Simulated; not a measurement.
# NdSn3, r2SCAN: a self-consistent calculation at fixed positions

Program: an electronic-structure code (development build), plane waves with its own PAW datasets. The cell is strained, with displaced atoms. It was generated, and needn't be a real material.

## Input

Lengths are in Å, energies in eV and positions fractional. Keys for the starting density, mixing and convergence are left out.

```yaml
crystal:
  lattice:
    - [4.804589, -0.082884, 0.005733]
    - [-0.082884, 4.710477, -0.001698]
    - [0.005733, -0.001698, 4.664698]
  atoms:
    - { symbol: Nd, position: [0.065666, 0.957181, 0.022046] }
    - { symbol: Sn, position: [0.022979, 0.470241, 0.417141] }
    - { symbol: Sn, position: [0.458694, 0.928378, 0.525037] }
    - { symbol: Sn, position: [0.40999, 0.428752, 0.958229] }
kpoints:
  mp_grid: { grid: [4, 4, 4], shift: [0.0, 0.0, 0.0] }
magnetization:
  spin_polarized: false
scf:
  occupations: { method: fermi_dirac }
  lower_state_search: standard
hamiltonian:
  pseudopotentials: { kind: paw }
  xc: r2scan
basis:
  ecutwfc: 500
```

## Result

- Free energy: -25458.7816 eV per cell, -6364.6954 eV per atom (its zero depends on the PAW datasets)
- Energy extrapolated to zero smearing: -25458.6319 eV per cell
- Valence electrons: 56
- k-points at the start of the run: 36
- Spin: not polarised

Electrons near each atom are the smooth valence density's integral over a sphere (radii in Å: Nd 1.40, Sn 1.40). The spheres may overlap, only waves up to 11 Å⁻¹ are summed, and the values aren't ionic charges.

| Atom | Electrons |
|---|---|
| Nd 1 | 11.75 |
| Sn 2 | 12.34 |
| Sn 3 | 12.29 |
| Sn 4 | 12.39 |

Long-wave Fourier components of the smooth valence density, as the integral over the cell of the density times exp(-iG·r), in electrons:

| h k l | d, Å | Re | Im |
|---|---|---|---|
| 1 0 0 | 4.802 | 0.14 | -14.4 |
| 0 1 0 | 4.708 | -1.15 | 0.61 |
| 0 0 1 | 4.665 | 0.10 | -2.30 |
| 1 -1 0 | 3.422 | -2.65 | 0.85 |
| 1 0 1 | 3.350 | 0.78 | -13.0 |
| 1 0 -1 | 3.342 | -0.34 | 4.36 |
| 0 1 -1 | 3.315 | -0.94 | -6.67 |
| 0 1 1 | 3.313 | -1.22 | -1.66 |
| 1 1 0 | 3.305 | -3.69 | 0.18 |
| 1 -1 1 | 2.762 | 25.5 | -2.63 |
| 1 -1 -1 | 2.756 | 24.9 | -10.1 |
| 1 1 1 | 2.698 | 20.0 | 13.3 |
| 1 1 -1 | 2.695 | 22.2 | 7.19 |
| 2 0 0 | 2.401 | 17.8 | 3.79 |

This state isn't known to be the ground state. Spin polarisation was switched off, and a magnetic state may lie much lower.
